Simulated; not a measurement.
# Si2Co6Na2, PBE0: a self-consistent calculation at fixed positions

Program: an electronic-structure code (development build), plane waves with its own PAW datasets. The cell is a known structure type with other elements put in, at an estimated volume. It was generated, and needn't be a real material.

## Input

Lengths are in Å, energies in eV and positions fractional. Keys for the starting density, mixing and convergence are left out.

```yaml
crystal:
  lattice:
    - [2.757399, 4.775952, 0.0]
    - [-2.757399, 4.775952, 0.0]
    - [0.0, 0.0, 5.472048]
  atoms:
    - { symbol: Si, position: [0.3333, 0.3334, 0.5] }
    - { symbol: Si, position: [0.6666, 0.6667, 0.5] }
    - { symbol: Co, position: [0.5, 0.5, 0.2422] }
    - { symbol: Co, position: [0.5, 0.0, 0.2422] }
    - { symbol: Co, position: [0.0, 0.5, 0.2422] }
    - { symbol: Co, position: [0.0, 0.5, 0.7578] }
    - { symbol: Co, position: [0.5, 0.0, 0.7578] }
    - { symbol: Co, position: [0.5, 0.5, 0.7578] }
    - { symbol: Na, position: [0.0, 0.0, 0.0] }
    - { symbol: Na, position: [0.0, 0.0, 0.5] }
kpoints:
  mp_grid: { grid: [2, 2, 2], shift: [0, 0, 0] }
magnetization:
  spin_polarized: false
scf:
  occupations: { method: fermi_dirac }
hamiltonian:
  pseudopotentials: { kind: paw }
  xc: pbe0
basis:
  ecutwfc: 420
```

## Result

The hybrid ran on the mesh above. Its free energy and density were then corrected to a 4×4×4 mesh, by adding the change that a PBE run showed between the two meshes.

- Free energy: -34983.5129 eV per cell, -3498.3513 eV per atom (its zero depends on the PAW datasets)
- Valence electrons: 128
- k-points at the start of the run: 6
- Spin: not polarised

Electrons near each atom are the smooth valence density's integral over a sphere (radii in Å: Si 1.40, Co 1.39, Na 1.40). The spheres may overlap, only waves up to 11 Å⁻¹ are summed, and the values aren't ionic charges.

| Atom | Electrons |
|---|---|
| Si 1 | 4.83 |
| Si 2 | 4.83 |
| Co 3 | 16.90 |
| Co 4 | 16.90 |
| Co 5 | 16.90 |
| Co 6 | 16.90 |
| Co 7 | 16.90 |
| Co 8 | 16.90 |
| Na 9 | 8.37 |
| Na 10 | 8.40 |

Long-wave Fourier components of the smooth valence density, as its integral over the cell times exp(-iG·r), in electrons:

| h k l | d, Å | Re | Im |
|---|---|---|---|
| 0 0 1 | 5.472 | -1.16 | 0.00 |
| 0 1 0 | 4.776 | -17.0 | 0.00 |
| 1 0 0 | 4.776 | -17.0 | 0.00 |
| 1 1 0 | 4.776 | -17.0 | 0.00 |
| 0 1 1 | 3.598 | 0.42 | 0.00 |
| 0 1 -1 | 3.598 | 0.42 | 0.00 |
| 1 0 1 | 3.598 | 0.42 | 0.00 |
| 1 0 -1 | 3.598 | 0.42 | 0.00 |
| 1 1 1 | 3.598 | 0.42 | 0.00 |
| 1 1 -1 | 3.598 | 0.42 | 0.00 |
| 1 -1 0 | 2.757 | -9.73 | 0.00 |
| 1 2 0 | 2.757 | -9.69 | 0.00 |
| 2 1 0 | 2.757 | -9.69 | 0.00 |
| 0 0 2 | 2.736 | -57.7 | 0.00 |

This state isn't known to be the ground state.
